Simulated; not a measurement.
# CaTl, PBE: a self-consistent calculation at fixed positions

Program: an electronic-structure code (development build), plane waves with its own PAW datasets. The cell matches entry 9008809 of the Crystallography Open Database, at 0.989 times its volume per atom.

## Input

Lengths are in Å, energies in eV and positions fractional. Keys for the starting density, mixing and convergence are left out.

```yaml
crystal:
  lattice:
    - [3.832724, 0.0, 0.0]
    - [0.0, 3.832724, 0.0]
    - [0.0, 0.0, 3.832724]
  atoms:
    - { symbol: Ca, position: [0.0, 0.0, 0.0] }
    - { symbol: Tl, position: [0.5, 0.5, 0.5] }
kpoints:
  mp_grid: { grid: [5, 5, 5], shift: [0.5, 0.5, 0.5] }
magnetization:
  spin_polarized: false
scf:
  occupations: { method: fermi_dirac }
  lower_state_search: "off"
hamiltonian:
  pseudopotentials: { kind: paw }
  xc: pbe
basis:
  ecutwfc: 420
```

## Result

- Free energy: -13261.9192 eV per cell, -6630.9596 eV per atom (its zero depends on the PAW datasets)
- Energy extrapolated to zero smearing: -13261.8984 eV per cell
- Valence electrons: 23
- k-points at the start of the run: 10
- Spin: not polarised

Electrons near each atom are the smooth valence density's integral over a sphere (radii in Å: Ca 1.40, Tl 1.40). The spheres may overlap, only waves up to 11 Å⁻¹ are summed, and the values aren't ionic charges.

| Atom | Electrons |
|---|---|
| Ca 1 | 8.43 |
| Tl 2 | 11.35 |

Long-wave Fourier components of the smooth valence density, as its integral over the cell times exp(-iG·r), in electrons:

| h k l | d, Å | Re | Im |
|---|---|---|---|
| 0 0 1 | 3.833 | -2.00 | 0.00 |
| 0 1 0 | 3.833 | -2.00 | 0.00 |
| 1 0 0 | 3.833 | -2.00 | 0.00 |
| 0 1 1 | 2.710 | 11.2 | 0.00 |
| 0 1 -1 | 2.710 | 11.2 | 0.00 |
| 1 0 1 | 2.710 | 11.2 | 0.00 |
| 1 0 -1 | 2.710 | 11.2 | 0.00 |
| 1 1 0 | 2.710 | 11.2 | 0.00 |
| 1 -1 0 | 2.710 | 11.2 | 0.00 |
| 1 1 1 | 2.213 | -0.30 | 0.00 |
| 1 1 -1 | 2.213 | -0.30 | 0.00 |
| 1 -1 1 | 2.213 | -0.30 | 0.00 |
| 1 -1 -1 | 2.213 | -0.30 | 0.00 |
| 0 0 2 | 1.916 | 6.84 | 0.00 |

This state isn't known to be the ground state.
